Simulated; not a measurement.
# Ho3Ni3Ge3, PBE: a self-consistent calculation at fixed positions

Program: an electronic-structure code (development build), plane waves with its own PAW datasets. The cell is a known structure type with other elements put in, then strained and with its atoms displaced. It was generated, and needn't be a real material.

## Input

Lengths are in Å, energies in eV and positions fractional. Keys for the starting density, mixing and convergence are left out.

```yaml
crystal:
  lattice:
    - [6.92309, 0.139911, -0.080901]
    - [-3.340378, 5.747636, 0.022501]
    - [-0.047795, -0.012245, 3.823096]
  atoms:
    - { symbol: Ho, position: [0.598564, 0.981042, 0.030471] }
    - { symbol: Ho, position: [0.400866, 0.399262, 0.039977] }
    - { symbol: Ho, position: [0.9826, 0.558443, 0.996115] }
    - { symbol: Ni, position: [0.321953, 0.668868, 0.530448] }
    - { symbol: Ni, position: [0.667227, 0.300839, 0.504124] }
    - { symbol: Ni, position: [0.036742, 0.021221, 0.027419] }
    - { symbol: Ge, position: [0.240485, 0.996873, 0.473162] }
    - { symbol: Ge, position: [0.75524, 0.751841, 0.495011] }
    - { symbol: Ge, position: [0.977581, 0.234921, 0.529569] }
kpoints:
  mp_grid: { grid: [3, 3, 5], shift: [0.5, 0.5, 0.5] }
magnetization:
  spin_polarized: false
scf:
  occupations: { method: fermi_dirac }
  lower_state_search: "off"
hamiltonian:
  pseudopotentials: { kind: paw }
  xc: pbe
basis:
  ecutwfc: 420
```

## Result

- Free energy: -64359.7624 eV per cell, -7151.0847 eV per atom (its zero depends on the PAW datasets)
- Energy extrapolated to zero smearing: -64358.7644 eV per cell
- Valence electrons: 159
- k-points at the start of the run: 23
- Spin: not polarised

Electrons near each atom are the smooth valence density's integral over a sphere (radii in Å: Ho 1.40, Ni 1.38, Ge 1.40). The spheres may overlap, only waves up to 11 Å⁻¹ are summed, and the values aren't ionic charges.

| Atom | Electrons |
|---|---|
| Ho 1 | 19.14 |
| Ho 2 | 19.13 |
| Ho 3 | 19.09 |
| Ni 4 | 17.70 |
| Ni 5 | 17.79 |
| Ni 6 | 17.99 |
| Ge 7 | 13.17 |
| Ge 8 | 12.99 |
| Ge 9 | 13.20 |

Long-wave Fourier components of the smooth valence density, as its integral over the cell times exp(-iG·r), in electrons:

| h k l | d, Å | Re | Im |
|---|---|---|---|
| 1 0 0 | 6.055 | 2.60 | -0.60 |
| 1 -1 0 | 5.841 | -3.19 | 3.13 |
| 0 1 0 | 5.814 | 3.28 | -5.26 |
| 0 0 1 | 3.822 | -1.22 | -6.02 |
| 2 -1 0 | 3.459 | 9.03 | -17.2 |
| 1 1 0 | 3.442 | 12.2 | 3.46 |
| 1 -2 0 | 3.324 | 20.0 | 6.77 |
| 1 0 -1 | 3.268 | 8.10 | -6.42 |
| 1 -1 -1 | 3.224 | 15.8 | 7.30 |
| 0 1 -1 | 3.202 | 5.52 | 3.16 |
| 1 0 1 | 3.198 | 6.86 | 0.56 |
| 0 1 1 | 3.186 | 1.51 | -7.84 |
| 1 -1 1 | 3.173 | 8.27 | -5.74 |
| 2 0 0 | 3.027 | 8.90 | -2.02 |

This state isn't known to be the ground state.
